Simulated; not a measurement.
# Se4Nb2Na2, r2SCAN +U with spin-orbit coupling: a self-consistent calculation at fixed positions

Program: an electronic-structure code (development build), plane waves with its own PAW datasets. The cell is strained, with displaced atoms. It was generated, and needn't be a real material.

## Input

Lengths are in Å, energies in eV and positions fractional. Keys for the starting density, mixing and convergence are left out.

```yaml
crystal:
  lattice:
    - [1.679369, 2.91144, -0.019973]
    - [-1.740008, 2.946451, -0.037682]
    - [0.078283, -0.147148, 14.890893]
  atoms:
    - { symbol: Se, position: [0.267137, 0.360517, 0.145867] }
    - { symbol: Se, position: [0.69384, 0.668159, 0.650308] }
    - { symbol: Se, position: [0.323322, 0.455038, 0.362542] }
    - { symbol: Se, position: [0.722232, 0.711643, 0.875667] }
    - { symbol: Nb, position: [0.985365, 0.058213, 0.250356], spin: 1, spin_axis: [0.00526, -0.00988, 0.99994] }
    - { symbol: Nb, position: [0.02938, 0.956581, 0.737113], spin: 1, spin_axis: [0.00526, -0.00988, 0.99994] }
    - { symbol: Na, position: [0.026063, 0.009936, 0.995318] }
    - { symbol: Na, position: [0.982599, 0.963334, 0.503052] }
kpoints:
  mp_grid: { grid: [6, 6, 2], shift: [0.0, 0.5, 0.5] }
magnetization:
  noncollinear: true
  spin_orbit: true
scf:
  occupations: { method: fermi_dirac }
hamiltonian:
  pseudopotentials: { kind: paw_fr }
  xc: r2scan
  hubbard:
    projectors: all-electron-ortho-atomic
    sites: [{ species: Nb, l: d, u_eff: 2.97 }]
basis:
  ecutwfc: 500
```

## Result

- Free energy: -33991.8220 eV per cell, -4248.9777 eV per atom (its zero depends on the PAW datasets)
- Energy extrapolated to zero smearing: -33991.8107 eV per cell
- Valence electrons: 108
- k-points at the start of the run: 72
- Spin: spinor wavefunctions, with every site's spin moment under 0.01 μB

Electrons near each atom are the smooth valence density's integral over a sphere (radii in Å: Se 1.40, Nb 1.40, Na 1.40). The spheres may overlap, only waves up to 11 Å⁻¹ are summed, and the values aren't ionic charges.

| Atom | Electrons |
|---|---|
| Se 1 | 15.46 |
| Se 2 | 15.79 |
| Se 3 | 15.37 |
| Se 4 | 15.17 |
| Nb 5 | 11.59 |
| Nb 6 | 11.69 |
| Na 7 | 8.50 |
| Na 8 | 8.39 |

Eigenvalues of the Hubbard occupation matrices (spin and orbital together):

- Nb 5 4d: 0.35 0.35 0.36 0.36 0.43 0.43 0.48 0.48 0.57 0.57
- Nb 6 4d: 0.31 0.31 0.39 0.39 0.42 0.42 0.51 0.51 0.57 0.57

Long-wave Fourier components of the smooth valence density, as the integral over the cell of the density times exp(-iG·r), in electrons:

| h k l | d, Å | Re | Im |
|---|---|---|---|
| 0 0 1 | 14.888 | 0.27 | -0.25 |
| 0 0 2 | 7.444 | -16.9 | -0.48 |
| 0 0 3 | 4.963 | 4.95 | 3.02 |
| 0 0 4 | 3.722 | -14.4 | 12.9 |
| 0 1 0 | 2.979 | 0.49 | 9.17 |
| 0 0 5 | 2.978 | -8.01 | 3.47 |
| 0 1 -1 | 2.932 | 31.4 | -11.0 |
| 1 1 0 | 2.928 | 3.14 | 5.33 |
| 1 0 0 | 2.926 | 14.6 | -0.61 |
| 0 1 1 | 2.911 | -24.4 | 4.43 |
| 1 1 -1 | 2.884 | -30.3 | 3.41 |
| 1 0 -1 | 2.872 | 31.9 | -0.81 |
| 1 0 1 | 2.871 | -26.6 | 0.04 |
| 1 1 1 | 2.862 | 12.2 | -11.6 |

This state isn't known to be the ground state.
